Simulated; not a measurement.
# Os4Si3La2, r2SCAN: a self-consistent calculation at fixed positions

Program: an electronic-structure code (development build), plane waves with its own PAW datasets. The cell is a crystal's, with a point defect. It was generated, and needn't be a real material.

## Input

Lengths are in Å, energies in eV and positions fractional. Keys for the starting density, mixing and convergence are left out.

```yaml
crystal:
  lattice:
    - [-2.114935, 6.345111, 5.066595]
    - [4.229739, -7.2e-05, 3.6e-05]
    - [2.114791, 2.114861, -5.066435]
  atoms:
    - { symbol: Os, position: [0.3916, 0.243032, 0.891152] }
    - { symbol: Os, position: [0.883006, 0.263474, 0.417297] }
    - { symbol: Os, position: [0.127224, 0.734347, 0.64867] }
    - { symbol: Os, position: [0.607082, 0.69768, 0.149634] }
    - { symbol: Si, position: [0.199182, 0.313973, 0.469975] }
    - { symbol: Si, position: [0.661351, 0.36183, 0.939459] }
    - { symbol: Si, position: [0.800894, 0.624129, 0.572964] }
    - { symbol: La, position: [0.995465, 0.038517, 0.001321] }
    - { symbol: La, position: [0.504961, 0.964831, 0.503854] }
kpoints:
  mp_grid: { grid: [3, 5, 4], shift: [0.5, 0.5, 0.0] }
magnetization:
  spin_polarized: false
scf:
  occupations: { method: cold, width: 0.0163 }
  lower_state_search: "off"
hamiltonian:
  pseudopotentials: { kind: paw }
  xc: r2scan
basis:
  ecutwfc: 500
```

## Result

- Free energy: -60038.0053 eV per cell, -6670.8895 eV per atom (its zero depends on the PAW datasets)
- Energy extrapolated to zero smearing: -60038.0054 eV per cell
- Valence electrons: 98
- k-points at the start of the run: 31
- Spin: not polarised

Electrons near each atom are the smooth valence density's integral over a sphere (radii in Å: Os 1.40, Si 1.40, La 1.40). The spheres may overlap, only waves up to 11 Å⁻¹ are summed, and the values aren't ionic charges.

| Atom | Electrons |
|---|---|
| Os 1 | 15.02 |
| Os 2 | 14.93 |
| Os 3 | 14.86 |
| Os 4 | 14.89 |
| Si 5 | 3.79 |
| Si 6 | 4.11 |
| Si 7 | 3.90 |
| La 8 | 8.19 |
| La 9 | 8.26 |

Long-wave Fourier components of the smooth valence density, as its integral over the cell times exp(-iG·r), in electrons:

| h k l | d, Å | Re | Im |
|---|---|---|---|
| 1 0 0 | 7.807 | -1.46 | 2.59 |
| 0 0 1 | 5.279 | -3.89 | 3.58 |
| 1 0 -1 | 5.066 | -37.0 | -5.20 |
| 2 0 0 | 3.904 | 13.4 | -1.71 |
| 1 0 1 | 3.904 | 4.22 | 1.81 |
| 0 1 0 | 3.903 | 2.66 | -2.57 |
| 1 -1 -1 | 3.903 | 9.90 | -0.43 |
| 1 -1 0 | 3.719 | 0.74 | -1.46 |
| 0 1 1 | 3.719 | 1.09 | -0.54 |
| 2 0 -1 | 3.655 | 5.58 | 0.17 |
| 2 -1 -1 | 3.301 | 2.08 | 5.54 |
| 1 1 0 | 3.301 | 1.35 | -4.71 |
| 2 -1 0 | 2.991 | -25.3 | 4.54 |
| 1 1 1 | 2.991 | -24.0 | 3.37 |

This state isn't known to be the ground state.
